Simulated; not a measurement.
# Sn3NiSr, PBE: a self-consistent calculation at fixed positions

Program: an electronic-structure code (development build), plane waves with its own PAW datasets. The cell matches entry 1523462 of the Crystallography Open Database, at 1.035 times its volume per atom.

## Input

Lengths are in Å, energies in eV and positions fractional. Keys for the starting density, mixing and convergence are left out.

```yaml
crystal:
  lattice:
    - [0.0, 4.795014, 0.0]
    - [4.795014, 0.0, 0.0]
    - [2.397507, 2.397507, -5.503138]
  atoms:
    - { symbol: Sn, position: [0.75, 0.25, 0.5] }
    - { symbol: Sn, position: [0.25, 0.75, 0.5] }
    - { symbol: Sn, position: [0.429, 0.429, 0.142] }
    - { symbol: Ni, position: [0.659, 0.659, 0.682] }
    - { symbol: Sr, position: [0.0, 0.0, 0.0] }
kpoints:
  mp_grid: { grid: [4, 4, 3], shift: [0.5, 0.5, 0.5] }
magnetization:
  spin_polarized: false
scf:
  occupations: { method: fermi_dirac, width: 0.0251 }
  lower_state_search: "off"
hamiltonian:
  pseudopotentials: { kind: paw }
  xc: pbe
basis:
  ecutwfc: 420
```

## Result

- Free energy: -27458.6669 eV per cell, -5491.7334 eV per atom (its zero depends on the PAW datasets)
- Energy extrapolated to zero smearing: -27458.6668 eV per cell
- Valence electrons: 70
- k-points at the start of the run: 16
- Spin: not polarised

Electrons near each atom are the smooth valence density's integral over a sphere (radii in Å: Sn 1.40, Ni 1.38, Sr 1.40). The spheres may overlap, only waves up to 11 Å⁻¹ are summed, and the values aren't ionic charges.

| Atom | Electrons |
|---|---|
| Sn 1 | 12.27 |
| Sn 2 | 12.27 |
| Sn 3 | 12.31 |
| Ni 4 | 17.69 |
| Sr 5 | 8.02 |

Long-wave Fourier components of the smooth valence density, as its integral over the cell times exp(-iG·r), in electrons:

| h k l | d, Å | Re | Im |
|---|---|---|---|
| 0 0 1 | 5.503 | -15.2 | 5.95 |
| 0 1 0 | 4.396 | -11.5 | 8.69 |
| 0 1 1 | 4.396 | -11.5 | -8.69 |
| 1 0 0 | 4.396 | -11.5 | 8.69 |
| 1 0 1 | 4.396 | -11.5 | -8.69 |
| 1 1 1 | 3.391 | 10.6 | 0.00 |
| 1 -1 0 | 3.391 | 10.6 | 0.00 |
| 0 1 2 | 2.914 | 15.9 | 5.82 |
| 0 1 -1 | 2.914 | 15.9 | -5.81 |
| 1 0 2 | 2.914 | 15.9 | 5.82 |
| 1 0 -1 | 2.914 | 15.9 | -5.81 |
| 1 1 0 | 2.887 | 19.5 | -6.02 |
| 1 1 2 | 2.887 | 19.5 | 6.02 |
| 1 -1 1 | 2.887 | 19.5 | 6.02 |

This state isn't known to be the ground state.
